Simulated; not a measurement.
# Cu8Ba2S6, a composed functional +U: a self-consistent calculation at fixed positions

Program: an electronic-structure code (development build), plane waves with its own PAW datasets. The cell is a slab in vacuum. It was generated, and needn't be a real material.

## Input

Lengths are in Å, energies in eV and positions fractional. Keys for the starting density, mixing and convergence are left out.

```yaml
crystal:
  lattice:
    - [10.447313, 0.0, 0.0]
    - [0.046787, -7.4592, 0.0]
    - [0.0, 0.0, 20.36503943]
  atoms:
    - { symbol: Cu, position: [0.479763, 0.967334, 0.57916585] }
    - { symbol: Cu, position: [0.977016, 0.344257, 0.54918839] }
    - { symbol: Cu, position: [0.539069, 0.344345, 0.54264081] }
    - { symbol: Cu, position: [0.03504, 0.951348, 0.58261804] }
    - { symbol: Ba, position: [0.752113, 0.528258, 0.41738196] }
    - { symbol: Ba, position: [0.25862, 0.603434, 0.51817894] }
    - { symbol: S, position: [0.255507, 0.016776, 0.5781055] }
    - { symbol: S, position: [0.763948, 0.280883, 0.54501138] }
    - { symbol: S, position: [0.550508, 0.785418, 0.50108103] }
    - { symbol: S, position: [0.069186, 0.319174, 0.44091758] }
    - { symbol: S, position: [0.440768, 0.337063, 0.43928895] }
    - { symbol: S, position: [0.948658, 0.795396, 0.49575033] }
    - { symbol: Cu, position: [0.619643, 0.0744, 0.46689052] }
    - { symbol: Cu, position: [0.136078, 0.056281, 0.46530266] }
    - { symbol: Cu, position: [0.383765, 0.054152, 0.46094784] }
    - { symbol: Cu, position: [0.865982, 0.066289, 0.45501993] }
kpoints:
  mp_grid: { grid: [2, 3, 1], shift: [0.0, 0.5, 0.0] }
magnetization:
  spin_polarized: false
scf:
  occupations: { method: cold, width: 0.0119 }
  lower_state_search: "off"
hamiltonian:
  pseudopotentials: { kind: paw }
  xc: { exchange: r2scan, correlation: pbesol }
  hubbard:
    projectors: all-electron-ortho-atomic
    sites: [{ species: Cu, l: d, u_eff: 6.57 }]
efield:
  axis: 3
  dipole_correction: true
basis:
  ecutwfc: 500
```

## Result

- Free energy: -70487.2438 eV per cell, -4405.4527 eV per atom (its zero depends on the PAW datasets)
- Energy extrapolated to zero smearing: -70487.2438 eV per cell
- Valence electrons: 208
- k-points at the start of the run: 4
- Spin: not polarised

Electrons near each atom are the smooth valence density's integral over a sphere (radii in Å: Cu 1.40, Ba 1.40, S 1.32). The spheres may overlap, only waves up to 11 Å⁻¹ are summed, and the values aren't ionic charges.

| Atom | Electrons |
|---|---|
| Cu 1 | 18.42 |
| Cu 2 | 18.31 |
| Cu 3 | 18.33 |
| Cu 4 | 18.32 |
| Ba 5 | 7.30 |
| Ba 6 | 7.30 |
| S 7 | 5.28 |
| S 8 | 5.29 |
| S 9 | 5.32 |
| S 10 | 5.35 |
| S 11 | 5.32 |
| S 12 | 5.29 |
| Cu 13 | 18.36 |
| Cu 14 | 18.51 |
| Cu 15 | 18.44 |
| Cu 16 | 18.27 |

Eigenvalues of the Hubbard occupation matrices (for one spin):

- Cu 1 3d: 0.98 0.99 1.00 1.00 1.00
- Cu 2 3d: 0.98 0.99 1.00 1.00 1.00
- Cu 3 3d: 0.98 0.99 1.00 1.00 1.00
- Cu 4 3d: 0.98 0.99 1.00 1.00 1.00
- Cu 13 3d: 0.98 0.99 0.99 1.00 1.00
- Cu 14 3d: 0.98 0.99 0.99 1.00 1.00
- Cu 15 3d: 0.98 0.99 1.00 1.00 1.00
- Cu 16 3d: 0.98 0.99 1.00 1.00 1.00

Long-wave Fourier components of the smooth valence density, as its integral over the cell times exp(-iG·r), in electrons:

| h k l | d, Å | Re | Im |
|---|---|---|---|
| 0 0 1 | 20.365 | -194 | 7.61 |
| 1 0 0 | 10.447 | -2.94 | -0.14 |
| 0 0 2 | 10.182 | 157 | -11.8 |
| 1 0 1 | 9.295 | 9.28 | 0.83 |
| 1 0 -1 | 9.295 | -2.59 | -1.03 |
| 0 1 0 | 7.459 | 69.4 | -47.4 |
| 1 0 2 | 7.292 | -13.7 | -0.77 |
| 1 0 -2 | 7.292 | 4.92 | 2.23 |
| 0 1 1 | 7.004 | -68.5 | 48.1 |
| 0 1 -1 | 7.004 | -60.4 | 42.9 |
| 0 0 3 | 6.788 | -105 | 10.1 |
| 1 1 0 | 6.089 | 7.80 | -13.3 |
| 1 -1 0 | 6.053 | -12.6 | -17.1 |
| 0 1 2 | 6.017 | 57.8 | -40.2 |

This state isn't known to be the ground state.
